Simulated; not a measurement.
# LiMg2O6ClP8K8Pd4, a composed functional: a self-consistent calculation at fixed positions

Program: an electronic-structure code (development build), plane waves with its own PAW datasets. The cell is a stack of two films. It was generated, and needn't be a real material.

## Input

Lengths are in Å, energies in eV and positions fractional. Keys for the starting density, mixing and convergence are left out.

```yaml
crystal:
  lattice:
    - [6.798798, -0.002614, 0.013923]
    - [0.002127, -5.567162, 0.005658]
    - [0.039641, -0.019804, 19.341246]
  atoms:
    - { symbol: Li, position: [0.749312, 0.980723, 0.045076] }
    - { symbol: Mg, position: [0.743273, 0.460958, 0.11176] }
    - { symbol: Mg, position: [0.704909, 0.00288, 0.184476] }
    - { symbol: O, position: [0.895645, 0.626528, 0.026235] }
    - { symbol: O, position: [0.865233, 0.198969, 0.114427] }
    - { symbol: O, position: [0.84625, 0.639442, 0.191614] }
    - { symbol: O, position: [0.578738, 0.821423, 0.11956] }
    - { symbol: O, position: [0.56036, 0.317563, 0.186208] }
    - { symbol: O, position: [0.586566, 0.380304, 0.040536] }
    - { symbol: Cl, position: [0.262553, 0.957557, 0.040007] }
    - { symbol: P, position: [0.879308, 0.142995, 0.298068] }
    - { symbol: P, position: [0.38622, 0.172794, 0.644023] }
    - { symbol: P, position: [0.558818, 0.640171, 0.455569] }
    - { symbol: P, position: [0.056798, 0.640638, 0.802364] }
    - { symbol: P, position: [0.881987, 0.664324, 0.460464] }
    - { symbol: P, position: [0.392435, 0.662986, 0.809218] }
    - { symbol: P, position: [0.561316, 0.147358, 0.299959] }
    - { symbol: P, position: [0.055736, 0.114974, 0.644469] }
    - { symbol: K, position: [0.212099, 0.192257, 0.441512] }
    - { symbol: K, position: [0.683358, 0.127021, 0.79443] }
    - { symbol: K, position: [0.230028, 0.68532, 0.322327] }
    - { symbol: K, position: [0.707139, 0.631023, 0.669303] }
    - { symbol: Pd, position: [0.738509, 0.41159, 0.372399] }
    - { symbol: Pd, position: [0.227254, 0.399173, 0.739327] }
    - { symbol: Pd, position: [0.707721, 0.887568, 0.374155] }
    - { symbol: Pd, position: [0.175933, 0.902842, 0.718027] }
    - { symbol: K, position: [0.712559, 0.202796, 0.565301] }
    - { symbol: K, position: [0.238736, 0.151219, 0.935608] }
    - { symbol: K, position: [0.215216, 0.677476, 0.530885] }
    - { symbol: K, position: [0.719137, 0.66391, 0.881499] }
kpoints:
  mp_grid: { grid: [3, 3, 1], shift: [0.5, 0.5, 0.0] }
magnetization:
  spin_polarized: false
scf:
  occupations: { method: cold, width: 0.1791 }
  lower_state_search: "off"
hamiltonian:
  pseudopotentials: { kind: paw }
  xc: { exchange: rpbe, correlation: lyp }
basis:
  ecutwfc: 420
```

## Result

- Free energy: -54894.4464 eV per cell, -1829.8149 eV per atom (its zero depends on the PAW datasets)
- Energy extrapolated to zero smearing: -54894.4515 eV per cell
- Valence electrons: 250
- k-points at the start of the run: 5
- Spin: not polarised

Electrons near each atom are the smooth valence density's integral over a sphere (radii in Å: Li 1.40, Mg 1.40, O 0.95, Cl 1.28, P 1.39, K 1.40, Pd 1.40). The spheres may overlap, only waves up to 11 Å⁻¹ are summed, and the values aren't ionic charges.

| Atom | Electrons |
|---|---|
| Li 1 | 2.96 |
| Mg 2 | 10.94 |
| Mg 3 | 9.85 |
| O 4 | 5.31 |
| O 5 | 5.59 |
| O 6 | 5.38 |
| O 7 | 5.44 |
| O 8 | 5.41 |
| O 9 | 5.36 |
| Cl 10 | 6.13 |
| P 11 | 4.82 |
| P 12 | 4.63 |
| P 13 | 4.85 |
| P 14 | 4.95 |
| P 15 | 4.76 |
| P 16 | 4.69 |
| P 17 | 4.81 |
| P 18 | 5.12 |
| K 19 | 7.83 |
| K 20 | 7.83 |
| K 21 | 7.80 |
| K 22 | 7.83 |
| Pd 23 | 17.60 |
| Pd 24 | 17.64 |
| Pd 25 | 17.68 |
| Pd 26 | 17.75 |
| K 27 | 7.95 |
| K 28 | 8.02 |
| K 29 | 7.97 |
| K 30 | 7.96 |

Long-wave Fourier components of the smooth valence density, as its integral over the cell times exp(-iG·r), in electrons:

| h k l | d, Å | Re | Im |
|---|---|---|---|
| 0 0 1 | 19.341 | -14.6 | -5.16 |
| 0 0 2 | 9.671 | -26.2 | 0.49 |
| 1 0 0 | 6.799 | -6.46 | 35.1 |
| 0 0 3 | 6.447 | 17.2 | -61.9 |
| 1 0 1 | 6.422 | 61.1 | 19.6 |
| 1 0 -1 | 6.406 | -67.8 | -8.55 |
| 1 0 2 | 5.573 | -5.57 | 7.44 |
| 0 1 0 | 5.567 | -3.31 | 0.91 |
| 1 0 -2 | 5.551 | 1.31 | 11.9 |
| 0 1 1 | 5.353 | -1.87 | -4.03 |
| 0 1 -1 | 5.347 | 2.20 | -1.65 |
| 0 0 4 | 4.835 | -15.9 | 5.60 |
| 0 1 2 | 4.829 | -13.4 | -4.95 |
| 0 1 -2 | 4.821 | 5.27 | 4.41 |

This state isn't known to be the ground state.
